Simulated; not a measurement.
# SSe, PBE: a self-consistent calculation at fixed positions

Program: an electronic-structure code (development build), plane waves with its own PAW datasets. The cell is a known structure type with other elements put in, then strained and with its atoms displaced. It was generated, and needn't be a real material.

## Input

Lengths are in Å, energies in eV and positions fractional. Keys for the starting density, mixing and convergence are left out.

```yaml
crystal:
  lattice:
    - [-0.011577, 2.850952, 2.852303]
    - [2.854044, 0.000449, 2.840276]
    - [2.86342, 2.848302, -0.008927]
  atoms:
    - { symbol: S, position: [0.012503, 0.929368, 0.987075] }
    - { symbol: Se, position: [0.197211, 0.291609, 0.223942] }
kpoints:
  mp_grid: { grid: [5, 6, 5], shift: [0.0, 0.5, 0.5] }
magnetization:
  spin_polarized: false
scf:
  occupations: { method: fermi_dirac }
  lower_state_search: "off"
hamiltonian:
  pseudopotentials: { kind: paw }
  xc: pbe
basis:
  ecutwfc: 420
```

## Result

- Free energy: -6369.9717 eV per cell, -3184.9859 eV per atom (its zero depends on the PAW datasets)
- Energy extrapolated to zero smearing: -6369.9590 eV per cell
- Valence electrons: 22
- k-points at the start of the run: 75
- Spin: not polarised

Electrons near each atom are the smooth valence density's integral over a sphere (radii in Å: S 1.32, Se 1.40). The spheres may overlap, only waves up to 11 Å⁻¹ are summed, and the values aren't ionic charges.

| Atom | Electrons |
|---|---|
| S 1 | 5.41 |
| Se 2 | 15.10 |

Long-wave Fourier components of the smooth valence density, as its integral over the cell times exp(-iG·r), in electrons:

| h k l | d, Å | Re | Im |
|---|---|---|---|
| 1 0 0 | 3.307 | 6.68 | -11.0 |
| 0 0 1 | 3.303 | 4.84 | -11.1 |
| 1 1 1 | 3.289 | 0.02 | 12.4 |
| 0 1 0 | 3.288 | -0.29 | -9.76 |
| 0 1 1 | 2.865 | -8.41 | 2.27 |
| 1 1 0 | 2.851 | -8.26 | 0.16 |
| 1 0 1 | 2.849 | -6.85 | -5.02 |
| 1 0 -1 | 2.028 | 8.59 | 1.18 |
| 1 -1 0 | 2.021 | 7.29 | 3.96 |
| 1 1 2 | 2.019 | 7.95 | 3.46 |
| 2 1 1 | 2.016 | 7.37 | 4.49 |
| 0 1 -1 | 2.014 | 8.03 | -2.93 |
| 1 2 1 | 2.013 | 8.42 | 0.48 |
| 1 -1 -1 | 1.730 | -2.54 | 5.86 |

This state isn't known to be the ground state.
